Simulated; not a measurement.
# Cs4F4, r2SCAN: a self-consistent calculation at fixed positions

Program: an electronic-structure code (development build), plane waves with its own PAW datasets. The cell is strained, with displaced atoms. It was generated, and needn't be a real material.

## Input

Lengths are in Å, energies in eV and positions fractional. Keys for the starting density, mixing and convergence are left out.

```yaml
crystal:
  lattice:
    - [-2.908624, 2.904365, 5.924443]
    - [2.921756, -2.955785, 5.95672]
    - [2.979907, 2.994792, -0.009572]
  atoms:
    - { symbol: Cs, position: [0.9665, 0.041486, 0.990298] }
    - { symbol: Cs, position: [0.000268, 0.475477, 0.479574] }
    - { symbol: Cs, position: [0.496108, 0.026435, 0.505529] }
    - { symbol: Cs, position: [0.475589, 0.503486, 0.917388] }
    - { symbol: F, position: [0.255453, 0.266463, 0.012044] }
    - { symbol: F, position: [0.208674, 0.788746, 0.503274] }
    - { symbol: F, position: [0.762366, 0.226321, 0.488805] }
    - { symbol: F, position: [0.75716, 0.748859, 0.995063] }
kpoints:
  mp_grid: { grid: [3, 3, 4], shift: [0.0, 0.0, 0.0] }
magnetization:
  spin_polarized: false
scf:
  occupations: { method: cold, width: 0.1005 }
  lower_state_search: "off"
hamiltonian:
  pseudopotentials: { kind: paw }
  xc: r2scan
basis:
  ecutwfc: 500
```

## Result

- Free energy: -25993.3943 eV per cell, -3249.1743 eV per atom (its zero depends on the PAW datasets)
- Energy extrapolated to zero smearing: -25993.3943 eV per cell
- Valence electrons: 64
- k-points at the start of the run: 19
- Spin: not polarised

Electrons near each atom are the smooth valence density's integral over a sphere (radii in Å: Cs 1.40, F 0.96). The spheres may overlap, only waves up to 11 Å⁻¹ are summed, and the values aren't ionic charges.

| Atom | Electrons |
|---|---|
| Cs 1 | 6.74 |
| Cs 2 | 6.71 |
| Cs 3 | 6.71 |
| Cs 4 | 6.70 |
| F 5 | 6.73 |
| F 6 | 6.69 |
| F 7 | 6.74 |
| F 8 | 6.69 |

Long-wave Fourier components of the smooth valence density, as the integral over the cell of the density times exp(-iG·r), in electrons:

| h k l | d, Å | Re | Im |
|---|---|---|---|
| 0 1 0 | 6.810 | 1.75 | -3.91 |
| 1 0 0 | 6.761 | 2.40 | 0.42 |
| 1 1 0 | 5.940 | 0.13 | 2.24 |
| 0 0 1 | 4.225 | -0.61 | 1.72 |
| 1 -1 0 | 4.133 | 0.48 | 1.34 |
| 0 1 -1 | 3.601 | -1.44 | 1.59 |
| 1 0 1 | 3.585 | -1.30 | -2.08 |
| 1 2 0 | 3.582 | 3.82 | 0.58 |
| 1 0 -1 | 3.580 | -1.60 | 2.70 |
| 0 1 1 | 3.579 | -3.89 | -0.66 |
| 2 1 0 | 3.561 | 2.39 | -1.44 |
| 1 1 -1 | 3.450 | -8.92 | -1.63 |
| 1 1 1 | 3.436 | -9.47 | 3.21 |
| 0 2 0 | 3.405 | -8.64 | 0.06 |

This state isn't known to be the ground state.
